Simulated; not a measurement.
# Cs8F6Ce, PBE: a self-consistent calculation at fixed positions

Program: an electronic-structure code (development build), plane waves with its own PAW datasets. The system is an isolated atom, molecule or cluster in a periodic box.

## Input

Lengths are in Å, energies in eV and positions fractional. Keys for the starting density, mixing and convergence are left out.

```yaml
crystal:
  lattice:
    - [15.843854, 0.0, 0.0]
    - [0.0, 16.76291, 0.0]
    - [0.0, 0.0, 16.19534]
  atoms:
    - { symbol: Cs, position: [0.258303019, 0.564518857, 0.603321862] }
    - { symbol: Cs, position: [0.519492627, 0.244141113, 0.492491981] }
    - { symbol: F, position: [0.41731083, 0.427371339, 0.539682961] }
    - { symbol: Cs, position: [0.704900643, 0.595852225, 0.653247929] }
    - { symbol: F, position: [0.485257962, 0.564684311, 0.600474453] }
    - { symbol: Cs, position: [0.483140245, 0.409153134, 0.747302906] }
    - { symbol: F, position: [0.590190032, 0.43455017, 0.558129858] }
    - { symbol: Cs, position: [0.518403133, 0.59176375, 0.252697094] }
    - { symbol: F, position: [0.410638701, 0.561823212, 0.439716043] }
    - { symbol: Cs, position: [0.300449722, 0.404268673, 0.352725351] }
    - { symbol: F, position: [0.515589973, 0.433978214, 0.401763479] }
    - { symbol: Cs, position: [0.484164278, 0.755858887, 0.505743475] }
    - { symbol: F, position: [0.590190178, 0.575133718, 0.457749594] }
    - { symbol: Cs, position: [0.741696981, 0.432512937, 0.393037183] }
    - { symbol: Ce, position: [0.498858689, 0.497051807, 0.499228212], spin: 1 }
kpoints:
  mp_grid: { grid: [1, 1, 1], shift: [0.0, 0.0, 0.0] }
magnetization:
  spin_polarized: true
scf:
  occupations: { method: fermi_dirac }
hamiltonian:
  pseudopotentials: { kind: paw }
  xc: pbe
basis:
  ecutwfc: 420
```

## Result

- Free energy: -56799.2521 eV per cell, -3786.6168 eV per atom (its zero depends on the PAW datasets)
- Energy extrapolated to zero smearing: -56798.9630 eV per cell
- Valence electrons: 126
- k-points at the start of the run: 1
- Spin: collinear, with every site's spin moment under 0.01 μB

Electrons near each atom are the smooth valence density's integral over a sphere (radii in Å: Cs 1.40, F 0.96, Ce 1.40). The spheres may overlap, only waves up to 11 Å⁻¹ are summed, and the values aren't ionic charges.

| Atom | Electrons |
|---|---|
| Cs 1 | 6.65 |
| Cs 2 | 6.65 |
| F 3 | 6.84 |
| Cs 4 | 6.65 |
| F 5 | 6.75 |
| Cs 6 | 6.65 |
| F 7 | 6.75 |
| Cs 8 | 6.65 |
| F 9 | 6.75 |
| Cs 10 | 6.65 |
| F 11 | 6.80 |
| Cs 12 | 6.65 |
| F 13 | 6.73 |
| Cs 14 | 6.65 |
| Ce 15 | 10.71 |

Long-wave Fourier components of the smooth valence density, as its integral over the cell times exp(-iG·r), in electrons:

| h k l | d, Å | Re | Im |
|---|---|---|---|
| 0 1 0 | 16.763 | -93.3 | -0.42 |
| 0 0 1 | 16.195 | -90.2 | -0.23 |
| 1 0 0 | 15.844 | -89.0 | 0.63 |
| 0 1 1 | 11.647 | 61.8 | 0.60 |
| 0 1 -1 | 11.647 | 67.7 | 0.46 |
| 1 1 0 | 11.514 | 61.8 | 0.21 |
| 1 -1 0 | 11.514 | 64.3 | -0.69 |
| 1 0 1 | 11.325 | 63.7 | 0.21 |
| 1 0 -1 | 11.325 | 65.4 | -0.50 |
| 1 1 1 | 9.384 | -50.5 | -0.94 |
| 1 1 -1 | 9.384 | -40.3 | -0.23 |
| 1 -1 1 | 9.384 | -37.1 | 0.33 |
| 1 -1 -1 | 9.384 | -47.0 | 0.36 |
| 0 2 0 | 8.382 | 44.1 | 0.64 |

This state isn't known to be the ground state.
